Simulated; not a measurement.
# Er8Pt4, PBE: a self-consistent calculation at fixed positions

Program: an electronic-structure code (development build), plane waves with its own PAW datasets. The cell matches entry 1524412 of the Crystallography Open Database, at 1.004 times its volume per atom.

## Input

Lengths are in Å, energies in eV and positions fractional. Keys for the starting density, mixing and convergence are left out.

```yaml
crystal:
  lattice:
    - [7.047121, 0.0, 0.0]
    - [0.0, 4.711767, 0.0]
    - [0.0, 0.0, 8.680466]
  atoms:
    - { symbol: Er, position: [0.988, 0.25, 0.671] }
    - { symbol: Er, position: [0.512, 0.75, 0.171] }
    - { symbol: Er, position: [0.488, 0.25, 0.829] }
    - { symbol: Er, position: [0.012, 0.75, 0.329] }
    - { symbol: Pt, position: [0.248, 0.25, 0.094] }
    - { symbol: Pt, position: [0.252, 0.75, 0.594] }
    - { symbol: Pt, position: [0.748, 0.25, 0.406] }
    - { symbol: Pt, position: [0.752, 0.75, 0.906] }
    - { symbol: Er, position: [0.86, 0.25, 0.08] }
    - { symbol: Er, position: [0.64, 0.75, 0.58] }
    - { symbol: Er, position: [0.36, 0.25, 0.42] }
    - { symbol: Er, position: [0.14, 0.75, 0.92] }
kpoints:
  mp_grid: { grid: [3, 4, 2], shift: [0.5, 0.5, 0.5] }
magnetization:
  spin_polarized: false
scf:
  occupations: { method: fermi_dirac }
  lower_state_search: "off"
hamiltonian:
  pseudopotentials: { kind: paw }
  xc: pbe
basis:
  ecutwfc: 420
```

## Result

- Free energy: -146791.4277 eV per cell, -12232.6190 eV per atom (its zero depends on the PAW datasets)
- Energy extrapolated to zero smearing: -146789.2639 eV per cell
- Valence electrons: 248
- k-points at the start of the run: 4
- Spin: not polarised

Electrons near each atom are the smooth valence density's integral over a sphere (radii in Å: Er 1.40, Pt 1.40). The spheres may overlap, only waves up to 11 Å⁻¹ are summed, and the values aren't ionic charges.

| Atom | Electrons |
|---|---|
| Er 1 | 20.03 |
| Er 2 | 20.03 |
| Er 3 | 20.03 |
| Er 4 | 20.03 |
| Pt 5 | 17.06 |
| Pt 6 | 17.06 |
| Pt 7 | 17.06 |
| Pt 8 | 17.06 |
| Er 9 | 20.17 |
| Er 10 | 20.17 |
| Er 11 | 20.17 |
| Er 12 | 20.17 |

Long-wave Fourier components of the smooth valence density, as its integral over the cell times exp(-iG·r), in electrons:

| h k l | d, Å | Re | Im |
|---|---|---|---|
| 1 0 1 | 5.471 | 7.04 | 0.00 |
| 1 0 -1 | 5.471 | 7.04 | 0.00 |
| 0 0 2 | 4.340 | 20.8 | 0.00 |
| 0 1 1 | 4.141 | -3.29 | 0.00 |
| 0 1 -1 | 4.141 | 3.29 | 0.00 |
| 1 0 2 | 3.696 | -0.84 | 0.00 |
| 1 0 -2 | 3.696 | 0.84 | 0.00 |
| 1 1 1 | 3.570 | -0.57 | 0.00 |
| 1 1 -1 | 3.570 | -0.57 | 0.00 |
| 1 -1 1 | 3.570 | 0.57 | 0.00 |
| 1 -1 -1 | 3.570 | 0.57 | 0.00 |
| 2 0 0 | 3.524 | 1.48 | 0.00 |
| 2 0 1 | 3.265 | 20.2 | 0.00 |
| 2 0 -1 | 3.265 | -20.2 | 0.00 |

This state isn't known to be the ground state.
